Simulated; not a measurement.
# Fe2Ge2Er, r2SCAN: a self-consistent calculation at fixed positions

Program: an electronic-structure code (development build), plane waves with its own PAW datasets. The cell matches entry 1539809 of the Crystallography Open Database, at 1.030 times its volume per atom.

## Input

Lengths are in Å, energies in eV and positions fractional. Keys for the starting density, mixing and convergence are left out.

```yaml
crystal:
  lattice:
    - [0.0, 3.970329, 0.0]
    - [3.970329, 0.0, 0.0]
    - [1.985164, 1.985164, -5.259272]
  atoms:
    - { symbol: Fe, position: [0.75, 0.25, 0.5] }
    - { symbol: Fe, position: [0.25, 0.75, 0.5] }
    - { symbol: Ge, position: [0.375, 0.375, 0.25] }
    - { symbol: Ge, position: [0.625, 0.625, 0.75] }
    - { symbol: Er, position: [0.0, 0.0, 0.0] }
kpoints:
  mp_grid: { grid: [5, 5, 4], shift: [0.0, 0.0, 0.5] }
magnetization:
  spin_polarized: false
scf:
  occupations: { method: fermi_dirac }
hamiltonian:
  pseudopotentials: { kind: paw }
  xc: r2scan
basis:
  ecutwfc: 500
```

## Result

- Free energy: -29675.1633 eV per cell, -5935.0327 eV per atom (its zero depends on the PAW datasets)
- Energy extrapolated to zero smearing: -29674.8909 eV per cell
- Valence electrons: 82
- k-points at the start of the run: 50 (the crystal's symmetry wasn't imposed)
- Spin: not polarised

Electrons near each atom are the smooth valence density's integral over a sphere (radii in Å: Fe 1.40, Ge 1.40, Er 1.40). The spheres may overlap, only waves up to 11 Å⁻¹ are summed, and the values aren't ionic charges.

| Atom | Electrons |
|---|---|
| Fe 1 | 15.88 |
| Fe 2 | 15.88 |
| Ge 3 | 13.37 |
| Ge 4 | 13.37 |
| Er 5 | 19.94 |

Long-wave Fourier components of the smooth valence density, as its integral over the cell times exp(-iG·r), in electrons:

| h k l | d, Å | Re | Im |
|---|---|---|---|
| 0 0 1 | 5.259 | -9.83 | 0.00 |
| 0 1 0 | 3.715 | 1.10 | 0.00 |
| 1 0 0 | 3.715 | 1.10 | 0.00 |
| 0 1 1 | 3.715 | 1.10 | 0.00 |
| 1 0 1 | 3.715 | 1.10 | 0.00 |
| 1 -1 0 | 2.807 | 10.5 | 0.00 |
| 1 1 1 | 2.807 | 10.5 | 0.00 |
| 0 0 2 | 2.630 | 16.3 | 0.00 |
| 0 1 -1 | 2.628 | 25.9 | 0.00 |
| 1 0 -1 | 2.628 | 25.9 | 0.00 |
| 0 1 2 | 2.628 | 25.9 | 0.00 |
| 1 0 2 | 2.628 | 25.9 | 0.00 |
| 1 1 0 | 2.477 | 32.8 | 0.00 |
| 1 -1 1 | 2.477 | 32.8 | 0.00 |

This state isn't known to be the ground state.
